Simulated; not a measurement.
# Cl2Ag5S4PCd, a composed functional: a self-consistent calculation at fixed positions

Program: an electronic-structure code (development build), plane waves with its own PAW datasets. The cell is a crystal's, with a point defect. It was generated, and needn't be a real material.

## Input

Lengths are in Å, energies in eV and positions fractional. Keys for the starting density, mixing and convergence are left out.

```yaml
crystal:
  lattice:
    - [-7.48838, 0.00721, 0.006994]
    - [-0.005907, -0.007531, 6.330461]
    - [-0.008375, 5.60718, 3.158526]
  atoms:
    - { symbol: Cl, position: [0.479117, 0.264239, 0.633771] }
    - { symbol: Cl, position: [0.481962, 0.935566, 0.314355] }
    - { symbol: Ag, position: [0.785029, 0.699835, 0.384566] }
    - { symbol: Ag, position: [0.240158, 0.059475, 0.606185] }
    - { symbol: Ag, position: [0.195644, 0.686174, 0.370757] }
    - { symbol: Ag, position: [0.766905, 0.075454, 0.573043] }
    - { symbol: S, position: [0.98113, 0.132591, 0.30682] }
    - { symbol: S, position: [0.01841, 0.431282, 0.690811] }
    - { symbol: Ag, position: [0.492856, 0.403099, 0.987878] }
    - { symbol: S, position: [0.764942, 0.615024, 0.004549] }
    - { symbol: S, position: [0.227592, 0.631913, 0.011897] }
    - { symbol: P, position: [0.976061, 0.403988, 0.031204] }
    - { symbol: Cd, position: [0.801369, 0.112156, 0.00732] }
kpoints:
  mp_grid: { grid: [3, 3, 3], shift: [0.5, 0.5, 0.5] }
magnetization:
  spin_polarized: false
scf:
  occupations: { method: gaussian, width: 0.0561 }
  lower_state_search: "off"
hamiltonian:
  pseudopotentials: { kind: paw }
  xc: { exchange: slater, correlation: pbe }
basis:
  ecutwfc: 420
```

## Result

- Free energy: -51260.3640 eV per cell, -3943.1049 eV per atom (its zero depends on the PAW datasets)
- Energy extrapolated to zero smearing: -51260.3630 eV per cell
- Valence electrons: 158
- k-points at the start of the run: 14
- Spin: not polarised

Electrons near each atom are the smooth valence density's integral over a sphere (radii in Å: Cl 1.28, Ag 1.40, S 1.32, P 1.39, Cd 1.40). The spheres may overlap, only waves up to 11 Å⁻¹ are summed, and the values aren't ionic charges.

| Atom | Electrons |
|---|---|
| Cl 1 | 6.20 |
| Cl 2 | 6.12 |
| Ag 3 | 18.02 |
| Ag 4 | 18.04 |
| Ag 5 | 18.07 |
| Ag 6 | 18.06 |
| S 7 | 6.02 |
| S 8 | 5.45 |
| Ag 9 | 17.99 |
| S 10 | 5.39 |
| S 11 | 5.22 |
| P 12 | 6.04 |
| Cd 13 | 19.06 |

Long-wave Fourier components of the smooth valence density, as its integral over the cell times exp(-iG·r), in electrons:

| h k l | d, Å | Re | Im |
|---|---|---|---|
| 1 0 0 | 7.488 | 4.24 | 16.4 |
| 0 0 1 | 5.611 | -14.3 | -7.18 |
| 0 1 0 | 5.519 | 12.3 | -7.68 |
| 0 1 1 | 5.508 | 5.57 | -10.7 |
| 1 0 1 | 4.494 | -8.52 | 7.24 |
| 1 0 -1 | 4.486 | -16.1 | 19.0 |
| 1 1 0 | 4.444 | 18.1 | 22.1 |
| 1 1 1 | 4.442 | 27.9 | 9.91 |
| 1 -1 0 | 4.441 | -2.70 | 2.51 |
| 1 -1 -1 | 4.432 | -0.05 | 5.55 |
| 2 0 0 | 3.744 | -39.4 | 11.4 |
| 0 1 -1 | 3.224 | -46.3 | -30.1 |
| 0 1 2 | 3.217 | -35.6 | -41.9 |
| 0 2 1 | 3.165 | 2.43 | 42.1 |

This state isn't known to be the ground state.
